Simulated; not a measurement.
# SnTlK2Se4, a composed functional: a self-consistent calculation at fixed positions

Program: an electronic-structure code (development build), plane waves with its own PAW datasets. The cell is a known structure type with other elements put in, at an estimated volume. It was generated, and needn't be a real material.

## Input

Lengths are in Å, energies in eV and positions fractional. Keys for the starting density, mixing and convergence are left out.

```yaml
crystal:
  lattice:
    - [-4.098022, 4.098022, 3.529954]
    - [4.098022, -4.098022, 3.529954]
    - [4.098022, 4.098022, -3.529954]
  atoms:
    - { symbol: Sn, position: [0.5, 0.5, 0.0] }
    - { symbol: Tl, position: [0.0, 0.0, 0.0] }
    - { symbol: K, position: [0.5, 0.0, 0.5] }
    - { symbol: K, position: [0.0, 0.5, 0.5] }
    - { symbol: Se, position: [0.5641, 0.5641, 0.6556] }
    - { symbol: Se, position: [0.4359, 0.0915, 0.0] }
    - { symbol: Se, position: [0.9085, 0.9085, 0.3444] }
    - { symbol: Se, position: [0.0915, 0.4359, 0.0] }
kpoints:
  mp_grid: { grid: [4, 4, 3], shift: [0.0, 0.0, 0.0] }
magnetization:
  spin_polarized: false
scf:
  occupations: { method: fermi_dirac, width: 0.0441 }
  lower_state_search: "off"
hamiltonian:
  pseudopotentials: { kind: paw }
  xc: { exchange: r2scan, correlation: pbe }
basis:
  ecutwfc: 500
```

## Result

- Free energy: -42497.4494 eV per cell, -5312.1812 eV per atom (its zero depends on the PAW datasets)
- Energy extrapolated to zero smearing: -42497.4367 eV per cell
- Valence electrons: 109
- k-points at the start of the run: 17
- Spin: not polarised

Electrons near each atom are the smooth valence density's integral over a sphere (radii in Å: Sn 1.40, Tl 1.40, K 1.40, Se 1.40). The spheres may overlap, only waves up to 11 Å⁻¹ are summed, and the values aren't ionic charges.

| Atom | Electrons |
|---|---|
| Sn 1 | 12.19 |
| Tl 2 | 11.30 |
| K 3 | 7.83 |
| K 4 | 7.83 |
| Se 5 | 15.03 |
| Se 6 | 15.04 |
| Se 7 | 15.03 |
| Se 8 | 15.04 |

Long-wave Fourier components of the smooth valence density, as its integral over the cell times exp(-iG·r), in electrons:

| h k l | d, Å | Re | Im |
|---|---|---|---|
| 0 0 1 | 5.795 | 20.2 | 0.00 |
| 1 -1 0 | 5.795 | 20.2 | 0.00 |
| 0 1 0 | 5.349 | -3.23 | 0.00 |
| 0 1 -1 | 5.349 | -3.23 | 0.00 |
| 1 0 0 | 5.349 | -3.23 | 0.00 |
| 1 0 -1 | 5.349 | -3.23 | 0.00 |
| 1 -1 1 | 4.098 | 2.73 | 0.00 |
| 1 -1 -1 | 4.098 | 2.73 | 0.00 |
| 1 1 -1 | 3.530 | -18.9 | 0.00 |
| 1 -2 0 | 3.253 | -0.05 | -33.5 |
| 0 1 1 | 3.253 | -0.05 | -33.5 |
| 0 1 -2 | 3.253 | -0.05 | -33.5 |
| 1 0 1 | 3.253 | -0.05 | -33.5 |
| 1 0 -2 | 3.253 | -0.05 | -33.5 |

This state isn't known to be the ground state.
